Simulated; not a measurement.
# BiAgCs2Br6, a composed functional: a self-consistent calculation at fixed positions

Program: an electronic-structure code (development build), plane waves with its own PAW datasets. The cell is strained, with displaced atoms. It was generated, and needn't be a real material.

## Input

Lengths are in Å, energies in eV and positions fractional. Keys for the starting density, mixing and convergence are left out.

```yaml
crystal:
  lattice:
    - [-0.076778, 5.743996, 5.627419]
    - [5.353086, 0.085991, 5.46465]
    - [5.389513, 5.617654, 0.049564]
  atoms:
    - { symbol: Bi, position: [0.012224, 0.005004, 0.997734] }
    - { symbol: Ag, position: [0.491275, 0.495541, 0.514521] }
    - { symbol: Cs, position: [0.242929, 0.24787, 0.245203] }
    - { symbol: Cs, position: [0.746874, 0.72749, 0.759434] }
    - { symbol: Br, position: [0.239464, 0.725977, 0.271419] }
    - { symbol: Br, position: [0.248019, 0.758836, 0.748521] }
    - { symbol: Br, position: [0.776345, 0.274176, 0.717814] }
    - { symbol: Br, position: [0.75725, 0.251402, 0.235485] }
    - { symbol: Br, position: [0.248849, 0.259845, 0.748617] }
    - { symbol: Br, position: [0.736385, 0.756984, 0.248587] }
kpoints:
  mp_grid: { grid: [3, 3, 3], shift: [0.0, 0.5, 0.5] }
magnetization:
  spin_polarized: false
scf:
  occupations: { method: fermi_dirac }
  lower_state_search: "off"
hamiltonian:
  pseudopotentials: { kind: paw }
  xc: { exchange: rpbe, correlation: lyp }
basis:
  ecutwfc: 420
```

## Result

- Free energy: -48089.8711 eV per cell, -4808.9871 eV per atom (its zero depends on the PAW datasets)
- Energy extrapolated to zero smearing: -48089.8710 eV per cell
- Valence electrons: 94
- k-points at the start of the run: 14
- Spin: not polarised

Electrons near each atom are the smooth valence density's integral over a sphere (radii in Å: Bi 1.40, Ag 1.40, Cs 1.40, Br 1.40). The spheres may overlap, only waves up to 11 Å⁻¹ are summed, and the values aren't ionic charges.

| Atom | Electrons |
|---|---|
| Bi 1 | 12.72 |
| Ag 2 | 17.97 |
| Cs 3 | 6.68 |
| Cs 4 | 6.68 |
| Br 5 | 6.12 |
| Br 6 | 6.18 |
| Br 7 | 6.12 |
| Br 8 | 6.18 |
| Br 9 | 6.17 |
| Br 10 | 6.12 |

Long-wave Fourier components of the smooth valence density, as its integral over the cell times exp(-iG·r), in electrons:

| h k l | d, Å | Re | Im |
|---|---|---|---|
| 1 0 0 | 6.514 | -3.19 | -1.93 |
| 1 1 1 | 6.392 | -3.56 | -0.96 |
| 0 0 1 | 6.323 | -5.42 | 1.66 |
| 0 1 0 | 6.265 | -7.05 | -0.89 |
| 1 0 1 | 5.635 | 27.0 | -0.41 |
| 1 1 0 | 5.517 | 26.5 | -2.26 |
| 0 1 1 | 5.409 | 26.8 | -2.32 |
| 2 1 1 | 4.019 | 25.5 | 0.19 |
| 1 -1 0 | 3.915 | 25.0 | 0.66 |
| 1 0 -1 | 3.903 | 24.5 | 1.25 |
| 1 1 2 | 3.889 | 24.9 | -2.01 |
| 0 1 -1 | 3.869 | 25.1 | 2.23 |
| 1 2 1 | 3.823 | 24.3 | 1.13 |
| 2 0 1 | 3.428 | -6.43 | -1.54 |

This state isn't known to be the ground state.
